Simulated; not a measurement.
# LaKScF6Ta, LDA: a self-consistent calculation at fixed positions

Program: an electronic-structure code (development build), plane waves with its own PAW datasets. The cell is a crystal's, with a point defect. It was generated, and needn't be a real material.

## Input

Lengths are in Å, energies in eV and positions fractional. Keys for the starting density, mixing and convergence are left out.

```yaml
crystal:
  lattice:
    - [0.049794, 4.216037, 4.212857]
    - [4.022244, 0.030392, 4.232258]
    - [4.112397, 4.325592, -0.059761]
  atoms:
    - { symbol: La, position: [0.28138, 0.225696, 0.249138] }
    - { symbol: K, position: [0.760105, 0.743677, 0.751425] }
    - { symbol: Sc, position: [0.991232, 0.027225, 0.986493] }
    - { symbol: F, position: [0.727667, 0.256133, 0.274274] }
    - { symbol: F, position: [0.250415, 0.747422, 0.227017] }
    - { symbol: F, position: [0.253025, 0.786365, 0.701018] }
    - { symbol: F, position: [0.78967, 0.23372, 0.770649] }
    - { symbol: F, position: [0.22117, 0.231347, 0.764965] }
    - { symbol: F, position: [0.756855, 0.763475, 0.240412] }
    - { symbol: Ta, position: [0.48781, 0.491486, 0.50818] }
kpoints:
  mp_grid: { grid: [4, 4, 4], shift: [0.0, 0.0, 0.0] }
magnetization:
  spin_polarized: false
scf:
  occupations: { method: cold, width: 0.1942 }
  lower_state_search: "off"
hamiltonian:
  pseudopotentials: { kind: paw }
  xc: lda
basis:
  ecutwfc: 420
```

## Result

- Free energy: -24111.5743 eV per cell, -2411.1574 eV per atom (its zero depends on the PAW datasets)
- Energy extrapolated to zero smearing: -24111.5671 eV per cell
- Valence electrons: 86
- k-points at the start of the run: 36
- Spin: not polarised

Electrons near each atom are the smooth valence density's integral over a sphere (radii in Å: La 1.40, K 1.40, Sc 1.40, F 0.96, Ta 1.40). The spheres may overlap, only waves up to 11 Å⁻¹ are summed, and the values aren't ionic charges.

| Atom | Electrons |
|---|---|
| La 1 | 8.27 |
| K 2 | 7.87 |
| Sc 3 | 10.89 |
| F 4 | 6.79 |
| F 5 | 6.70 |
| F 6 | 6.76 |
| F 7 | 6.78 |
| F 8 | 6.76 |
| F 9 | 6.69 |
| Ta 10 | 11.63 |

Long-wave Fourier components of the smooth valence density, as its integral over the cell times exp(-iG·r), in electrons:

| h k l | d, Å | Re | Im |
|---|---|---|---|
| 0 0 1 | 4.926 | -1.29 | 0.76 |
| 1 1 1 | 4.836 | 2.60 | -0.77 |
| 0 1 0 | 4.784 | 2.50 | -2.28 |
| 1 0 0 | 4.758 | -0.18 | -0.60 |
| 1 0 1 | 4.253 | 16.8 | 6.72 |
| 1 1 0 | 4.252 | 16.5 | -1.98 |
| 0 1 1 | 4.041 | 16.7 | -0.38 |
| 0 1 -1 | 3.035 | 10.7 | -3.14 |
| 1 1 2 | 2.980 | 12.2 | 0.39 |
| 2 1 1 | 2.980 | 12.1 | 0.90 |
| 1 0 -1 | 2.943 | 11.3 | -2.60 |
| 1 2 1 | 2.916 | 10.9 | 0.56 |
| 1 -1 0 | 2.881 | 10.7 | 0.18 |
| 1 0 2 | 2.592 | -6.67 | -0.29 |

This state isn't known to be the ground state.
